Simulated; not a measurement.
# Tl2Cl2, HSE06 with spin-orbit coupling: a self-consistent calculation at fixed positions

Program: an electronic-structure code (development build), plane waves with its own PAW datasets. The cell is strained, with displaced atoms. It was generated, and needn't be a real material.

## Input

Lengths are in Å, energies in eV and positions fractional. Keys for the starting density, mixing and convergence are left out.

```yaml
crystal:
  lattice:
    - [7.858689, 0.003247, -0.053996]
    - [0.001624, 3.918099, 0.045053]
    - [-0.026998, 0.045053, 3.768871]
  atoms:
    - { symbol: Tl, position: [0.98527, 0.924992, 0.044351] }
    - { symbol: Tl, position: [0.469234, 0.070805, 0.934342] }
    - { symbol: Cl, position: [0.304081, 0.474452, 0.598486] }
    - { symbol: Cl, position: [0.736433, 0.505847, 0.503049] }
kpoints:
  mp_grid: { grid: [1, 3, 3], shift: [0, 0, 0] }
magnetization:
  noncollinear: true
  spin_orbit: true
scf:
  occupations: { method: fermi_dirac }
hamiltonian:
  pseudopotentials: { kind: paw_fr }
  xc: hse06
basis:
  ecutwfc: 420
```

## Result

The hybrid ran on the mesh above. Its free energy and density were then corrected to a 3×5×5 mesh, by adding the change that a PBE run showed between the two meshes.

- Free energy: -25076.5793 eV per cell, -6269.1448 eV per atom (its zero depends on the PAW datasets)
- Valence electrons: 40
- k-points at the start of the run: 5
- Spin: spinor wavefunctions, with every site's spin moment under 0.01 μB

Electrons near each atom are the smooth valence density's integral over a sphere (radii in Å: Tl 1.40, Cl 1.28). The spheres may overlap, only waves up to 11 Å⁻¹ are summed, and the values aren't ionic charges.

| Atom | Electrons |
|---|---|
| Tl 1 | 11.09 |
| Tl 2 | 11.30 |
| Cl 3 | 6.31 |
| Cl 4 | 6.17 |

Long-wave Fourier components of the smooth valence density, as its integral over the cell times exp(-iG·r), in electrons:

| h k l | d, Å | Re | Im |
|---|---|---|---|
| 1 0 0 | 7.858 | -2.62 | -0.75 |
| 2 0 0 | 3.929 | 8.18 | 7.00 |
| 0 1 0 | 3.917 | 6.15 | -0.35 |
| 0 0 1 | 3.768 | 7.55 | 3.76 |
| 1 1 0 | 3.507 | -0.11 | 6.10 |
| 1 -1 0 | 3.504 | 3.50 | -8.13 |
| 1 0 -1 | 3.416 | -1.17 | 4.28 |
| 1 0 1 | 3.379 | 4.80 | -7.53 |
| 2 1 0 | 2.776 | 17.3 | 2.33 |
| 2 -1 0 | 2.773 | 15.6 | 1.06 |
| 0 1 1 | 2.748 | 18.3 | -0.56 |
| 2 0 -1 | 2.739 | 18.0 | 3.01 |
| 2 0 1 | 2.701 | 14.2 | 1.26 |
| 0 1 -1 | 2.684 | 13.6 | 1.68 |

This state isn't known to be the ground state.
